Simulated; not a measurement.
# Rh3In3Gd3, PBE: a self-consistent calculation at fixed positions

Program: an electronic-structure code (development build), plane waves with its own PAW datasets. The cell is disordered. It was generated, and needn't be a real material.

## Input

Lengths are in Å, energies in eV and positions fractional. Keys for the starting density, mixing and convergence are left out.

```yaml
crystal:
  lattice:
    - [5.467406, 0.811633, -1.703653]
    - [0.839525, 5.092408, 0.893]
    - [0.993069, -1.113513, 7.422235]
  atoms:
    - { symbol: Rh, position: [0.65387, 0.721748, 0.359121] }
    - { symbol: Rh, position: [0.199699, 0.486513, 0.527935] }
    - { symbol: Rh, position: [0.424184, 0.867372, 0.666876] }
    - { symbol: In, position: [0.092565, 0.528331, 0.854576] }
    - { symbol: In, position: [0.263317, 0.862047, 0.057142] }
    - { symbol: In, position: [0.673696, 0.57647, 0.97329] }
    - { symbol: Gd, position: [0.009038, 0.050866, 0.355367] }
    - { symbol: Gd, position: [0.845357, 0.105269, 0.753709] }
    - { symbol: Gd, position: [0.421894, 0.305712, 0.214292] }
kpoints:
  mp_grid: { grid: [3, 4, 3], shift: [0.5, 0.0, 0.5] }
magnetization:
  spin_polarized: false
scf:
  occupations: { method: fermi_dirac }
  lower_state_search: "off"
hamiltonian:
  pseudopotentials: { kind: paw }
  xc: pbe
basis:
  ecutwfc: 420
```

## Result

- Free energy: -63977.2687 eV per cell, -7108.5854 eV per atom (its zero depends on the PAW datasets)
- Energy extrapolated to zero smearing: -63975.9790 eV per cell
- Valence electrons: 144
- k-points at the start of the run: 19
- Spin: not polarised

Electrons near each atom are the smooth valence density's integral over a sphere (radii in Å: Rh 1.40, In 1.40, Gd 1.40). The spheres may overlap, only waves up to 11 Å⁻¹ are summed, and the values aren't ionic charges.

| Atom | Electrons |
|---|---|
| Rh 1 | 15.99 |
| Rh 2 | 16.03 |
| Rh 3 | 16.02 |
| In 4 | 11.71 |
| In 5 | 11.79 |
| In 6 | 11.64 |
| Gd 7 | 15.90 |
| Gd 8 | 15.88 |
| Gd 9 | 15.99 |

Long-wave Fourier components of the smooth valence density, as its integral over the cell times exp(-iG·r), in electrons:

| h k l | d, Å | Re | Im |
|---|---|---|---|
| 0 0 1 | 7.407 | -9.57 | -1.05 |
| 1 0 0 | 5.502 | -3.63 | -11.4 |
| 0 1 0 | 5.065 | 0.12 | 11.3 |
| 1 0 -1 | 4.918 | -1.98 | -7.14 |
| 0 1 1 | 4.376 | -11.9 | 0.84 |
| 1 1 0 | 4.303 | 4.70 | -7.68 |
| 1 0 1 | 4.043 | -6.13 | 14.5 |
| 0 1 -1 | 4.010 | -1.71 | -1.53 |
| 1 1 -1 | 3.854 | 6.40 | -5.48 |
| 0 0 2 | 3.703 | -10.6 | 9.96 |
| 1 1 1 | 3.599 | 7.42 | -4.77 |
| 1 0 -2 | 3.408 | 27.8 | -35.7 |
| 1 -1 0 | 3.333 | 8.41 | 20.6 |
| 1 -1 -1 | 3.273 | 13.8 | 11.5 |

This state isn't known to be the ground state.
